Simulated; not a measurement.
# Ir2CB2Ce, PBE +U: a self-consistent calculation at fixed positions

Program: an electronic-structure code (development build), plane waves with its own PAW datasets. The cell is strained, with displaced atoms. It was generated, and needn't be a real material.

## Input

Lengths are in Å, energies in eV and positions fractional. Keys for the starting density, mixing and convergence are left out.

```yaml
crystal:
  lattice:
    - [0.000367, 3.831604, -0.000167]
    - [3.831834, 0.000367, -0.000976]
    - [1.917413, 1.916209, -5.15635]
  atoms:
    - { symbol: Ir, position: [0.76758, 0.284664, 0.508996], spin: 1.0 }
    - { symbol: Ir, position: [0.231975, 0.738282, 0.499241], spin: 1.0 }
    - { symbol: C, position: [0.970235, 0.991235, 0.001551] }
    - { symbol: B, position: [0.164492, 0.143007, 0.714991] }
    - { symbol: B, position: [0.84974, 0.86675, 0.275927] }
    - { symbol: Ce, position: [0.524398, 0.455949, 0.001826], spin: 1.0 }
kpoints:
  mp_grid: { grid: [5, 5, 4], shift: [0.5, 0.5, 0.5] }
magnetization:
  spin_polarized: true
scf:
  occupations: { method: gaussian, width: 0.0495 }
hamiltonian:
  pseudopotentials: { kind: paw }
  xc: pbe
  hubbard:
    projectors: all-electron-ortho-atomic
    sites:
      - { species: Ce, l: f, u_eff: 6.67 }
      - { species: Ir, l: d, u_eff: 2.48 }
basis:
  ecutwfc: 420
```

## Result

- Free energy: -31006.4421 eV per cell, -5167.7403 eV per atom (its zero depends on the PAW datasets)
- Energy extrapolated to zero smearing: -31006.4408 eV per cell
- Valence electrons: 56
- k-points at the start of the run: 50
- Spin: collinear
- Total spin moment of the cell: about 1.0 μB

Electrons near each atom are the smooth valence density's integral over a sphere (radii in Å: Ir 1.40, C 1.06, B 1.15, Ce 1.40). The spheres may overlap, only waves up to 11 Å⁻¹ are summed, and the values aren't ionic charges. The spin moments are the program's own, from other spheres that don't overlap.

| Atom | Electrons | Spin moment, μB |
|---|---|---|
| Ir 1 | 16.48 | -0.01 |
| Ir 2 | 16.46 | -0.01 |
| C 3 | 4.33 | 0.00 |
| B 4 | 3.53 | 0.00 |
| B 5 | 3.62 | 0.00 |
| Ce 6 | 9.40 | 0.94 |

Long-wave Fourier components of the smooth valence density, as its integral over the cell times exp(-iG·r), in electrons:

| h k l | d, Å | Re | Im |
|---|---|---|---|
| 0 0 1 | 5.156 | -17.2 | 0.57 |
| 0 1 1 | 3.592 | 3.34 | -1.87 |
| 1 0 1 | 3.592 | -3.91 | 1.54 |
| 1 0 0 | 3.592 | 1.39 | 1.39 |
| 0 1 0 | 3.591 | -4.03 | -1.31 |
| 1 1 1 | 2.710 | -8.91 | 2.49 |
| 1 -1 0 | 2.709 | -10.0 | -2.68 |
| 0 0 2 | 2.578 | 20.2 | -1.13 |
| 0 1 2 | 2.559 | -6.42 | -0.41 |
| 1 0 2 | 2.559 | -0.09 | 0.74 |
| 1 0 -1 | 2.558 | -4.56 | 1.00 |
| 0 1 -1 | 2.558 | -1.03 | -0.78 |
| 1 1 2 | 2.399 | 18.9 | -1.10 |
| 1 -1 -1 | 2.398 | 19.1 | 0.69 |

This state isn't known to be the ground state. An open f shell has many self-consistent states, and a run often ends in a higher one.
